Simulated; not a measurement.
# O2Nd2F2, PBE: a self-consistent calculation at fixed positions

Program: an electronic-structure code (development build), plane waves with its own PAW datasets. The cell matches entry 1531113 of the Crystallography Open Database, at 1.048 times its volume per atom.

## Input

Lengths are in Å, energies in eV and positions fractional. Keys for the starting density, mixing and convergence are left out.

```yaml
crystal:
  lattice:
    - [2.005902, 3.474315, 0.0]
    - [-2.005902, 3.474315, 0.0]
    - [0.0, -2.31621, 6.644873]
  atoms:
    - { symbol: O, position: [0.1218, 0.1218, 0.3654] }
    - { symbol: O, position: [0.8782, 0.8782, 0.6346] }
    - { symbol: Nd, position: [0.2424, 0.2424, 0.7272] }
    - { symbol: Nd, position: [0.7576, 0.7576, 0.2728] }
    - { symbol: F, position: [0.3701, 0.3701, 0.1103] }
    - { symbol: F, position: [0.6299, 0.6299, 0.8897] }
kpoints:
  mp_grid: { grid: [5, 5, 3], shift: [0.5, 0.5, 0.0] }
magnetization:
  spin_polarized: false
scf:
  occupations: { method: fermi_dirac, width: 0.0655 }
  lower_state_search: "off"
hamiltonian:
  pseudopotentials: { kind: paw }
  xc: pbe
basis:
  ecutwfc: 420
```

## Result

- Free energy: -17421.5275 eV per cell, -2903.5879 eV per atom (its zero depends on the PAW datasets)
- Energy extrapolated to zero smearing: -17421.1858 eV per cell
- Valence electrons: 54
- k-points at the start of the run: 24
- Spin: not polarised

Electrons near each atom are the smooth valence density's integral over a sphere (radii in Å: O 0.95, Nd 1.40, F 0.96). The spheres may overlap, only waves up to 11 Å⁻¹ are summed, and the values aren't ionic charges.

| Atom | Electrons |
|---|---|
| O 1 | 5.66 |
| O 2 | 5.66 |
| Nd 3 | 11.49 |
| Nd 4 | 11.49 |
| F 5 | 6.71 |
| F 6 | 6.71 |

Long-wave Fourier components of the smooth valence density, as its integral over the cell times exp(-iG·r), in electrons:

| h k l | d, Å | Re | Im |
|---|---|---|---|
| 0 0 1 | 6.645 | -0.68 | 0.00 |
| 1 0 0 | 3.423 | -0.14 | 0.00 |
| 0 1 0 | 3.423 | -0.14 | 0.00 |
| 1 1 -1 | 3.423 | -0.14 | 0.00 |
| 0 0 2 | 3.322 | -13.2 | 0.00 |
| 1 0 -1 | 3.281 | -14.9 | 0.00 |
| 0 1 -1 | 3.281 | -14.9 | 0.00 |
| 1 1 0 | 3.281 | -14.9 | 0.00 |
| 0 1 1 | 2.850 | -7.37 | 0.00 |
| 1 0 1 | 2.850 | -7.37 | 0.00 |
| 1 1 -2 | 2.850 | -7.37 | 0.00 |
| 1 0 -2 | 2.619 | 2.21 | 0.00 |
| 0 1 -2 | 2.619 | 2.21 | 0.00 |
| 1 1 1 | 2.619 | 2.21 | 0.00 |

This state isn't known to be the ground state.
